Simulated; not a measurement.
# Cl6Ge2, r2SCAN: a self-consistent calculation at fixed positions

Program: an electronic-structure code (development build), plane waves with its own PAW datasets. The cell is a known structure type with other elements put in, at an estimated volume. It was generated, and needn't be a real material.

## Input

Lengths are in Å, energies in eV and positions fractional. Keys for the starting density, mixing and convergence are left out.

```yaml
crystal:
  lattice:
    - [0.0, 6.869318, 0.0]
    - [5.986478, -3.434659, 0.0]
    - [-1.864917, 3.434659, -5.73787]
  atoms:
    - { symbol: Cl, position: [0.7369, 0.0, 0.0] }
    - { symbol: Cl, position: [0.2631, 0.0, 0.0] }
    - { symbol: Cl, position: [0.30765, 0.1744, 0.5591] }
    - { symbol: Cl, position: [0.69235, 0.8256, 0.4409] }
    - { symbol: Cl, position: [0.17873, 0.55276, 0.1953] }
    - { symbol: Cl, position: [0.82127, 0.44724, 0.8047] }
    - { symbol: Ge, position: [0.34131, 0.91264, 0.23002] }
    - { symbol: Ge, position: [0.65869, 0.08736, 0.76998] }
kpoints:
  mp_grid: { grid: [3, 3, 3], shift: [0.0, 0.0, 0.0] }
magnetization:
  spin_polarized: false
scf:
  occupations: { method: tetrahedron }
  lower_state_search: "off"
hamiltonian:
  pseudopotentials: { kind: paw }
  xc: r2scan
total_charge: -2
basis:
  ecutwfc: 500
```

## Result

- Free energy: -15103.0256 eV per cell, -1887.8782 eV per atom (its zero depends on the PAW datasets)
- Valence electrons: 72
- k-points at the start of the run: 10
- Spin: not polarised

Electrons near each atom are the smooth valence density's integral over a sphere (radii in Å: Cl 1.28, Ge 1.40). The spheres may overlap, only waves up to 11 Å⁻¹ are summed, and the values aren't ionic charges.

| Atom | Electrons |
|---|---|
| Cl 1 | 6.41 |
| Cl 2 | 6.41 |
| Cl 3 | 6.40 |
| Cl 4 | 6.40 |
| Cl 5 | 6.40 |
| Cl 6 | 6.40 |
| Ge 7 | 13.56 |
| Ge 8 | 13.56 |

Long-wave Fourier components of the smooth valence density, as its integral over the cell times exp(-iG·r), in electrons:

| h k l | d, Å | Re | Im |
|---|---|---|---|
| 0 0 1 | 5.738 | 7.86 | 0.00 |
| 0 1 0 | 5.693 | 26.8 | 0.00 |
| 1 0 0 | 5.611 | -13.2 | 0.00 |
| 1 -1 1 | 5.611 | -13.2 | 0.00 |
| 1 0 1 | 4.925 | -22.5 | 0.00 |
| 1 -1 0 | 4.925 | -22.5 | 0.00 |
| 0 1 -1 | 4.862 | -13.7 | 0.00 |
| 0 1 1 | 3.532 | 20.7 | 0.00 |
| 1 -1 2 | 3.470 | 23.5 | 0.00 |
| 1 0 -1 | 3.470 | 23.5 | 0.00 |
| 1 1 0 | 3.450 | -10.6 | 0.00 |
| 1 -2 1 | 3.450 | -10.6 | 0.00 |
| 2 -1 1 | 3.435 | 29.2 | 0.00 |
| 1 0 2 | 2.996 | -7.26 | 0.00 |

This state isn't known to be the ground state.
